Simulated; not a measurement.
# TmS2Na, r2SCAN: a self-consistent calculation at fixed positions

Program: an electronic-structure code (development build), plane waves with its own PAW datasets. The cell is disordered. It was generated, and needn't be a real material.

## Input

Lengths are in Å, energies in eV and positions fractional. Keys for the starting density, mixing and convergence are left out.

```yaml
crystal:
  lattice:
    - [4.951441, -0.066546, 0.707867]
    - [0.620461, 3.858076, 0.290717]
    - [0.048691, 0.695398, 4.91361]
  atoms:
    - { symbol: Tm, position: [0.407197, 0.300005, 0.785529] }
    - { symbol: S, position: [0.063641, 0.292778, 0.290893] }
    - { symbol: S, position: [0.970208, 0.933959, 0.727161] }
    - { symbol: Na, position: [0.688667, 0.859506, 0.311644] }
kpoints:
  mp_grid: { grid: [4, 5, 4], shift: [0.0, 0.5, 0.0] }
magnetization:
  spin_polarized: false
scf:
  occupations: { method: fermi_dirac }
  lower_state_search: standard
hamiltonian:
  pseudopotentials: { kind: paw }
  xc: r2scan
basis:
  ecutwfc: 500
```

## Result

- Free energy: -16225.3823 eV per cell, -4056.3456 eV per atom (its zero depends on the PAW datasets)
- Energy extrapolated to zero smearing: -16225.2240 eV per cell
- Valence electrons: 44
- k-points at the start of the run: 42
- Spin: not polarised

Electrons near each atom are the smooth valence density's integral over a sphere (radii in Å: Tm 1.40, S 1.32, Na 1.40). The spheres may overlap, only waves up to 11 Å⁻¹ are summed, and the values aren't ionic charges.

| Atom | Electrons |
|---|---|
| Tm 1 | 20.83 |
| S 2 | 5.29 |
| S 3 | 5.30 |
| Na 4 | 8.38 |

Long-wave Fourier components of the smooth valence density, as its integral over the cell times exp(-iG·r), in electrons:

| h k l | d, Å | Re | Im |
|---|---|---|---|
| 1 0 0 | 4.907 | -10.3 | -4.44 |
| 0 0 1 | 4.814 | -0.34 | 11.7 |
| 0 1 0 | 3.798 | 1.46 | -13.3 |
| 1 0 1 | 3.662 | 9.99 | -15.9 |
| 0 1 1 | 3.311 | 13.4 | -10.5 |
| 1 0 -1 | 3.248 | -16.2 | 6.66 |
| 1 1 0 | 3.207 | -10.4 | 17.3 |
| 1 1 1 | 3.029 | -15.0 | 8.37 |
| 1 -1 0 | 2.834 | 17.6 | -2.11 |
| 0 1 -1 | 2.734 | -18.2 | 0.97 |
| 1 -1 -1 | 2.528 | -14.6 | -13.9 |
| 2 0 0 | 2.454 | 3.65 | 8.09 |
| 1 1 -1 | 2.413 | 15.0 | -1.72 |
| 0 0 2 | 2.407 | -19.9 | 10.5 |

This state isn't known to be the ground state.
